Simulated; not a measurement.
# LuHg6Ge6, a composed functional: a self-consistent calculation at fixed positions

Program: an electronic-structure code (development build), plane waves with its own PAW datasets. The cell is a known structure type with other elements put in, then strained and with its atoms displaced. It was generated, and needn't be a real material.

## Input

Lengths are in Å, energies in eV and positions fractional. Keys for the starting density, mixing and convergence are left out.

```yaml
crystal:
  lattice:
    - [5.86288, 0.00318, 0.006638]
    - [-2.928686, 5.048524, -0.017779]
    - [0.01036, -0.026063, 9.174551]
  atoms:
    - { symbol: Lu, position: [0.019513, 0.013897, 0.996009] }
    - { symbol: Hg, position: [0.500084, 0.005376, 0.239651] }
    - { symbol: Hg, position: [0.482429, 0.511247, 0.23281] }
    - { symbol: Hg, position: [0.010739, 0.506716, 0.216245] }
    - { symbol: Hg, position: [0.988145, 0.522991, 0.739536] }
    - { symbol: Hg, position: [0.499362, 0.523173, 0.772197] }
    - { symbol: Hg, position: [0.501426, 0.011959, 0.733607] }
    - { symbol: Ge, position: [0.326071, 0.663666, 0.511985] }
    - { symbol: Ge, position: [0.665349, 0.357037, 0.517984] }
    - { symbol: Ge, position: [0.301024, 0.660528, 0.986029] }
    - { symbol: Ge, position: [0.68557, 0.329168, 0.995232] }
    - { symbol: Ge, position: [0.005676, 0.990135, 0.355587] }
    - { symbol: Ge, position: [0.002569, 0.990887, 0.6866] }
kpoints:
  mp_grid: { grid: [4, 4, 2], shift: [0.5, 0.5, 0.0] }
magnetization:
  spin_polarized: false
scf:
  occupations: { method: gaussian, width: 0.0273 }
  lower_state_search: "off"
hamiltonian:
  pseudopotentials: { kind: paw }
  xc: { exchange: { rpw86: 0.6, slater: 0.4 }, correlation: vwn5 }
basis:
  ecutwfc: 420
```

## Result

- Free energy: -123365.3470 eV per cell, -9489.6421 eV per atom (its zero depends on the PAW datasets)
- Energy extrapolated to zero smearing: -123365.3445 eV per cell
- Valence electrons: 229
- k-points at the start of the run: 16
- Spin: not polarised

Electrons near each atom are the smooth valence density's integral over a sphere (radii in Å: Lu 1.40, Hg 1.40, Ge 1.40). The spheres may overlap, only waves up to 11 Å⁻¹ are summed, and the values aren't ionic charges.

| Atom | Electrons |
|---|---|
| Lu 1 | 22.78 |
| Hg 2 | 18.72 |
| Hg 3 | 18.72 |
| Hg 4 | 18.82 |
| Hg 5 | 18.87 |
| Hg 6 | 18.80 |
| Hg 7 | 18.82 |
| Ge 8 | 12.75 |
| Ge 9 | 12.77 |
| Ge 10 | 13.04 |
| Ge 11 | 12.94 |
| Ge 12 | 12.59 |
| Ge 13 | 12.83 |

Long-wave Fourier components of the smooth valence density, as its integral over the cell times exp(-iG·r), in electrons:

| h k l | d, Å | Re | Im |
|---|---|---|---|
| 0 0 1 | 9.174 | 17.1 | 6.68 |
| 1 0 0 | 5.073 | -8.38 | -5.54 |
| 1 -1 0 | 5.068 | -13.8 | -3.30 |
| 0 1 0 | 5.050 | -13.6 | 4.93 |
| 0 0 2 | 4.587 | -37.8 | -10.7 |
| 1 -1 1 | 4.445 | 11.4 | 2.55 |
| 1 0 -1 | 4.441 | 14.4 | -3.62 |
| 1 0 1 | 4.438 | 6.81 | -1.75 |
| 0 1 -1 | 4.435 | 5.84 | -3.34 |
| 1 -1 -1 | 4.427 | 1.96 | 1.52 |
| 0 1 1 | 4.413 | 1.01 | -3.17 |
| 1 -1 2 | 3.409 | 11.5 | 15.3 |
| 0 1 -2 | 3.405 | 13.7 | -12.2 |
| 1 0 -2 | 3.404 | 17.3 | -2.31 |

This state isn't known to be the ground state.
